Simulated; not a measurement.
# F2Ba2O2Pd, BLYP: a self-consistent calculation at fixed positions

Program: an electronic-structure code (development build), plane waves with its own PAW datasets. The cell is strained, with displaced atoms. It was generated, and needn't be a real material.

## Input

Lengths are in Å, energies in eV and positions fractional. Keys for the starting density, mixing and convergence are left out.

```yaml
crystal:
  lattice:
    - [0.013183, 4.182286, 0.001424]
    - [4.143555, 0.013183, 0.009138]
    - [2.062867, 2.09532, -7.120952]
  atoms:
    - { symbol: F, position: [0.748227, 0.257589, 0.495497] }
    - { symbol: F, position: [0.250662, 0.744232, 0.502412] }
    - { symbol: Ba, position: [0.36511, 0.368668, 0.267637] }
    - { symbol: Ba, position: [0.638375, 0.638105, 0.729034] }
    - { symbol: O, position: [0.485083, 0.992118, 0.002724] }
    - { symbol: O, position: [0.997518, 0.500415, 0.99708] }
    - { symbol: Pd, position: [0.005907, 0.997959, 0.000655] }
kpoints:
  mp_grid: { grid: [5, 5, 3], shift: [0.0, 0.0, 0.5] }
magnetization:
  spin_polarized: true
  magnetic_field: 3.45
scf:
  occupations: { method: fermi_dirac, width: 0.025 }
hamiltonian:
  pseudopotentials: { kind: paw }
  xc: blyp
basis:
  ecutwfc: 420
```

## Result

- Free energy: -21692.3964 eV per cell, -3098.9138 eV per atom (its zero depends on the PAW datasets)
- Energy extrapolated to zero smearing: -21692.3935 eV per cell
- Valence electrons: 64
- k-points at the start of the run: 38
- Spin: collinear
- Total spin moment of the cell: about 0.2 μB

Electrons near each atom are the smooth valence density's integral over a sphere (radii in Å: F 0.96, Ba 1.40, O 0.95, Pd 1.40). The spheres may overlap, only waves up to 11 Å⁻¹ are summed, and the values aren't ionic charges. The spin moments are the program's own, from other spheres that don't overlap.

| Atom | Electrons | Spin moment, μB |
|---|---|---|
| F 1 | 6.72 | 0.00 |
| F 2 | 6.72 | 0.00 |
| Ba 3 | 7.40 | 0.00 |
| Ba 4 | 7.40 | 0.00 |
| O 5 | 5.64 | 0.04 |
| O 6 | 5.63 | 0.04 |
| Pd 7 | 17.38 | 0.13 |

Long-wave Fourier components of the smooth valence density, as the integral over the cell of the density times exp(-iG·r), in electrons:

| h k l | d, Å | Re | Im |
|---|---|---|---|
| 0 0 1 | 7.126 | 12.5 | -0.17 |
| 1 0 0 | 4.014 | 6.80 | -0.85 |
| 1 0 1 | 4.012 | 7.05 | -0.78 |
| 0 1 0 | 3.983 | 6.26 | 0.60 |
| 0 1 1 | 3.974 | 7.04 | 0.28 |
| 0 0 2 | 3.563 | 26.0 | -0.12 |
| 1 0 -1 | 3.140 | 18.0 | -1.05 |
| 1 0 2 | 3.138 | 17.5 | -0.51 |
| 0 1 -1 | 3.130 | 18.8 | 0.41 |
| 0 1 2 | 3.116 | 18.0 | -0.04 |
| 1 1 1 | 2.953 | -1.76 | -1.23 |
| 1 -1 0 | 2.934 | -1.84 | -0.89 |
| 1 1 0 | 2.731 | 12.1 | -0.93 |
| 1 1 2 | 2.724 | 12.2 | -0.91 |

This state isn't known to be the ground state.
